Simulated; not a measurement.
# Cu2S4Al2, a composed functional: a self-consistent calculation at fixed positions

Program: an electronic-structure code (development build), plane waves with its own PAW datasets. The cell is a crystal's, with a point defect. It was generated, and needn't be a real material.

## Input

Lengths are in Å, energies in eV and positions fractional. Keys for the starting density, mixing and convergence are left out.

```yaml
crystal:
  lattice:
    - [-0.076472, 5.418948, -0.004708]
    - [5.472449, -0.076472, 0.040022]
    - [2.658804, 2.675847, -5.291604]
  atoms:
    - { symbol: Cu, position: [0.033545, 0.967248, 0.995083] }
    - { symbol: S, position: [0.722782, 0.221237, 0.507438] }
    - { symbol: Al, position: [0.483088, 0.486956, 0.011086] }
    - { symbol: Al, position: [0.278954, 0.753129, 0.521778] }
    - { symbol: S, position: [0.405293, 0.40692, 0.701593] }
    - { symbol: Cu, position: [0.62617, 0.162921, 0.233165] }
    - { symbol: S, position: [0.87091, 0.828394, 0.734816] }
    - { symbol: S, position: [0.171781, 0.640973, 0.23357] }
kpoints:
  mp_grid: { grid: [4, 4, 4], shift: [0.0, 0.5, 0.0] }
magnetization:
  spin_polarized: false
scf:
  occupations: { method: gaussian, width: 0.1462 }
  lower_state_search: "off"
hamiltonian:
  pseudopotentials: { kind: paw }
  xc: { exchange: { rpbe: 0.13, pbe: 0.87 }, correlation: pbe }
basis:
  ecutwfc: 420
```

## Result

- Free energy: -17937.1476 eV per cell, -2242.1435 eV per atom (its zero depends on the PAW datasets)
- Energy extrapolated to zero smearing: -17937.1318 eV per cell
- Valence electrons: 68
- k-points at the start of the run: 32
- Spin: not polarised

Electrons near each atom are the smooth valence density's integral over a sphere (radii in Å: Cu 1.40, S 1.32, Al 1.40). The spheres may overlap, only waves up to 11 Å⁻¹ are summed, and the values aren't ionic charges.

| Atom | Electrons |
|---|---|
| Cu 1 | 18.38 |
| S 2 | 5.32 |
| Al 3 | 2.53 |
| Al 4 | 2.48 |
| S 5 | 5.56 |
| Cu 6 | 18.80 |
| S 7 | 5.45 |
| S 8 | 5.47 |

Long-wave Fourier components of the smooth valence density, as the integral over the cell of the density times exp(-iG·r), in electrons:

| h k l | d, Å | Re | Im |
|---|---|---|---|
| 0 0 1 | 5.309 | 13.2 | -12.0 |
| 0 1 0 | 4.892 | 20.4 | -9.04 |
| 0 1 1 | 4.834 | 3.09 | -1.55 |
| 1 0 1 | 4.828 | 23.1 | 4.83 |
| 1 0 0 | 4.823 | 3.53 | 7.99 |
| 1 -1 0 | 3.904 | -1.09 | -10.3 |
| 1 1 1 | 3.796 | 25.0 | -4.55 |
| 1 -1 1 | 3.163 | 12.5 | 16.3 |
| 1 -1 -1 | 3.128 | 16.5 | -29.1 |
| 1 1 0 | 3.102 | 23.0 | 22.9 |
| 1 1 2 | 3.075 | 19.1 | -21.2 |
| 0 1 -1 | 2.992 | 25.8 | 10.3 |
| 1 0 2 | 2.965 | 23.4 | -5.63 |
| 1 0 -1 | 2.961 | 6.22 | -13.2 |

This state isn't known to be the ground state.
